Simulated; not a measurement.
# Te2Yb2, r2SCAN with spin-orbit coupling: a self-consistent calculation at fixed positions

Program: an electronic-structure code (development build), plane waves with its own PAW datasets. The cell matches entry 1539725 of the Crystallography Open Database, at 0.986 times its volume per atom.

## Input

Lengths are in Å, energies in eV and positions fractional. Keys for the starting density, mixing and convergence are left out.

```yaml
crystal:
  lattice:
    - [3.165043, 6.330086, 3.165043]
    - [3.165043, 0.0, 3.165043]
    - [-3.165043, 0.0, 3.165043]
  atoms:
    - { symbol: Te, position: [0.0, 0.0, 0.0] }
    - { symbol: Te, position: [0.5, 0.0, 0.5] }
    - { symbol: Yb, position: [0.0, 0.5, 0.5], spin: 1, spin_axis: [0.40825, 0.8165, 0.40825] }
    - { symbol: Yb, position: [0.5, 0.5, 0.0], spin: 1, spin_axis: [0.40825, 0.8165, 0.40825] }
kpoints:
  mp_grid: { grid: [3, 5, 4], shift: [0.0, 0.5, 0.5] }
magnetization:
  noncollinear: true
  spin_orbit: true
scf:
  occupations: { method: fermi_dirac, width: 0.0235 }
hamiltonian:
  pseudopotentials: { kind: paw_fr }
  xc: r2scan
basis:
  ecutwfc: 500
```

## Result

- Free energy: -41537.8302 eV per cell, -10384.4575 eV per atom (its zero depends on the PAW datasets)
- Energy extrapolated to zero smearing: -41537.8267 eV per cell
- Valence electrons: 80
- k-points at the start of the run: 16
- Spin: spinor wavefunctions, with every site's spin moment under 0.01 μB

Electrons near each atom are the smooth valence density's integral over a sphere (radii in Å: Te 1.40, Yb 1.40). The spheres may overlap, only waves up to 11 Å⁻¹ are summed, and the values aren't ionic charges.

| Atom | Electrons |
|---|---|
| Te 1 | 14.29 |
| Te 2 | 14.29 |
| Yb 3 | 21.99 |
| Yb 4 | 21.99 |

Long-wave Fourier components of the smooth valence density, as its integral over the cell times exp(-iG·r), in electrons:

| h k l | d, Å | Re | Im |
|---|---|---|---|
| 0 1 0 | 3.655 | -14.4 | 0.00 |
| 1 0 1 | 3.655 | -14.4 | 0.00 |
| 1 0 -1 | 3.655 | -14.4 | 0.00 |
| 2 1 0 | 3.655 | -14.4 | 0.00 |
| 1 1 1 | 3.165 | 53.7 | 0.00 |
| 1 1 -1 | 3.165 | 53.7 | 0.00 |
| 2 0 0 | 3.165 | 53.7 | 0.00 |
| 0 0 2 | 2.238 | 40.5 | 0.00 |
| 1 -1 1 | 2.238 | 40.5 | 0.00 |
| 1 -1 -1 | 2.238 | 40.5 | 0.00 |
| 2 2 0 | 2.238 | 40.5 | 0.00 |
| 3 1 1 | 2.238 | 40.5 | 0.00 |
| 3 1 -1 | 2.238 | 40.5 | 0.00 |
| 0 1 2 | 1.909 | -11.8 | 0.00 |

This state isn't known to be the ground state.
